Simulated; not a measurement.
# Ge2Se2Zr, r2SCAN: a self-consistent calculation at fixed positions

Program: an electronic-structure code (development build), plane waves with its own PAW datasets. The cell is a crystal's, with a point defect. It was generated, and needn't be a real material.

## Input

Lengths are in Å, energies in eV and positions fractional. Keys for the starting density, mixing and convergence are left out.

```yaml
crystal:
  lattice:
    - [3.78557, -0.014763, 0.038994]
    - [-0.014763, 3.612403, 0.004735]
    - [0.089953, 0.010924, 8.520823]
  atoms:
    - { symbol: Ge, position: [0.997843, 0.039904, 0.979759] }
    - { symbol: Ge, position: [0.486357, 0.489528, 0.983831] }
    - { symbol: Se, position: [0.490665, 0.063669, 0.620868] }
    - { symbol: Se, position: [0.017805, 0.480092, 0.395585] }
    - { symbol: Zr, position: [0.454625, 0.990729, 0.257709] }
kpoints:
  mp_grid: { grid: [5, 5, 2], shift: [0.5, 0.5, 0.0] }
magnetization:
  spin_polarized: false
scf:
  occupations: { method: fermi_dirac }
  lower_state_search: "off"
hamiltonian:
  pseudopotentials: { kind: paw }
  xc: r2scan
basis:
  ecutwfc: 500
```

## Result

- Free energy: -23757.6844 eV per cell, -4751.5369 eV per atom (its zero depends on the PAW datasets)
- Energy extrapolated to zero smearing: -23757.6050 eV per cell
- Valence electrons: 72
- k-points at the start of the run: 26
- Spin: not polarised

Electrons near each atom are the smooth valence density's integral over a sphere (radii in Å: Ge 1.40, Se 1.40, Zr 1.40). The spheres may overlap, only waves up to 11 Å⁻¹ are summed, and the values aren't ionic charges.

| Atom | Electrons |
|---|---|
| Ge 1 | 12.92 |
| Ge 2 | 12.99 |
| Se 3 | 14.64 |
| Se 4 | 15.04 |
| Zr 5 | 9.89 |

Long-wave Fourier components of the smooth valence density, as its integral over the cell times exp(-iG·r), in electrons:

| h k l | d, Å | Re | Im |
|---|---|---|---|
| 0 0 1 | 8.519 | 2.73 | -6.49 |
| 0 0 2 | 4.260 | 18.0 | 5.37 |
| 1 0 0 | 3.785 | -7.01 | -5.01 |
| 0 1 0 | 3.612 | 5.77 | -9.13 |
| 1 0 1 | 3.486 | -2.73 | -7.61 |
| 1 0 -1 | 3.432 | 1.70 | 9.36 |
| 0 1 1 | 3.329 | 3.70 | 9.20 |
| 0 1 -1 | 3.322 | -2.22 | -6.88 |
| 1 0 2 | 2.859 | 8.06 | 21.1 |
| 0 0 3 | 2.840 | 29.2 | 9.87 |
| 1 0 -2 | 2.800 | 6.23 | -19.7 |
| 0 1 2 | 2.759 | -9.64 | -22.0 |
| 0 1 -2 | 2.751 | -5.53 | 14.7 |
| 1 -1 0 | 2.624 | -5.80 | -0.66 |

This state isn't known to be the ground state.
